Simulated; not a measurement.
# AgNbF6, PBE: a self-consistent calculation at fixed positions

Program: an electronic-structure code (development build), plane waves with its own PAW datasets. The cell is a known structure type with other elements put in, at an estimated volume. It was generated, and needn't be a real material.

## Input

Lengths are in Å, energies in eV and positions fractional. Keys for the starting density, mixing and convergence are left out.

```yaml
crystal:
  lattice:
    - [5.452058, 0.0, 0.0]
    - [-2.726029, 4.721624, 0.0]
    - [0.0, -3.147746, 4.859439]
  atoms:
    - { symbol: Ag, position: [0.5, 0.0, 0.5] }
    - { symbol: Nb, position: [0.0, 0.0, 0.0] }
    - { symbol: F, position: [0.3427, 0.4819, 0.2427] }
    - { symbol: F, position: [0.7608, 0.1035, 0.2427] }
    - { symbol: F, position: [0.1392, 0.9, 0.2427] }
    - { symbol: F, position: [0.6573, 0.5181, 0.7573] }
    - { symbol: F, position: [0.2392, 0.8965, 0.7573] }
    - { symbol: F, position: [0.8608, 0.1, 0.7573] }
kpoints:
  mp_grid: { grid: [4, 5, 4], shift: [0.5, 0.0, 0.5] }
magnetization:
  spin_polarized: false
scf:
  occupations: { method: fermi_dirac }
  lower_state_search: "off"
hamiltonian:
  pseudopotentials: { kind: paw }
  xc: pbe
basis:
  ecutwfc: 420
```

## Result

- Free energy: -16995.7698 eV per cell, -2124.4712 eV per atom (its zero depends on the PAW datasets)
- Energy extrapolated to zero smearing: -16995.7637 eV per cell
- Valence electrons: 74
- k-points at the start of the run: 40
- Spin: not polarised

Electrons near each atom are the smooth valence density's integral over a sphere (radii in Å: Ag 1.40, Nb 1.40, F 0.96). The spheres may overlap, only waves up to 11 Å⁻¹ are summed, and the values aren't ionic charges.

| Atom | Electrons |
|---|---|
| Ag 1 | 18.25 |
| Nb 2 | 11.59 |
| F 3 | 6.71 |
| F 4 | 6.71 |
| F 5 | 6.71 |
| F 6 | 6.71 |
| F 7 | 6.71 |
| F 8 | 6.71 |

Long-wave Fourier components of the smooth valence density, as the integral over the cell of the density times exp(-iG·r), in electrons:

| h k l | d, Å | Re | Im |
|---|---|---|---|
| 0 0 1 | 4.859 | -4.79 | 0.00 |
| 0 1 -1 | 4.492 | -4.53 | 0.00 |
| 1 0 0 | 4.492 | -4.53 | 0.00 |
| 1 -1 0 | 4.492 | -4.53 | 0.00 |
| 1 0 -1 | 3.963 | 30.5 | 0.00 |
| 1 -1 1 | 3.963 | 30.5 | 0.00 |
| 0 1 0 | 3.963 | 30.5 | 0.00 |
| 0 1 -2 | 2.885 | 12.2 | 0.00 |
| 1 0 1 | 2.885 | 12.2 | 0.00 |
| 1 -1 -1 | 2.885 | 12.2 | 0.00 |
| 1 1 -1 | 2.726 | 4.25 | 0.00 |
| 1 -2 1 | 2.726 | 4.25 | 0.00 |
| 2 -1 0 | 2.726 | 4.25 | 0.00 |
| 1 0 -2 | 2.481 | -6.63 | 0.00 |

This state isn't known to be the ground state.
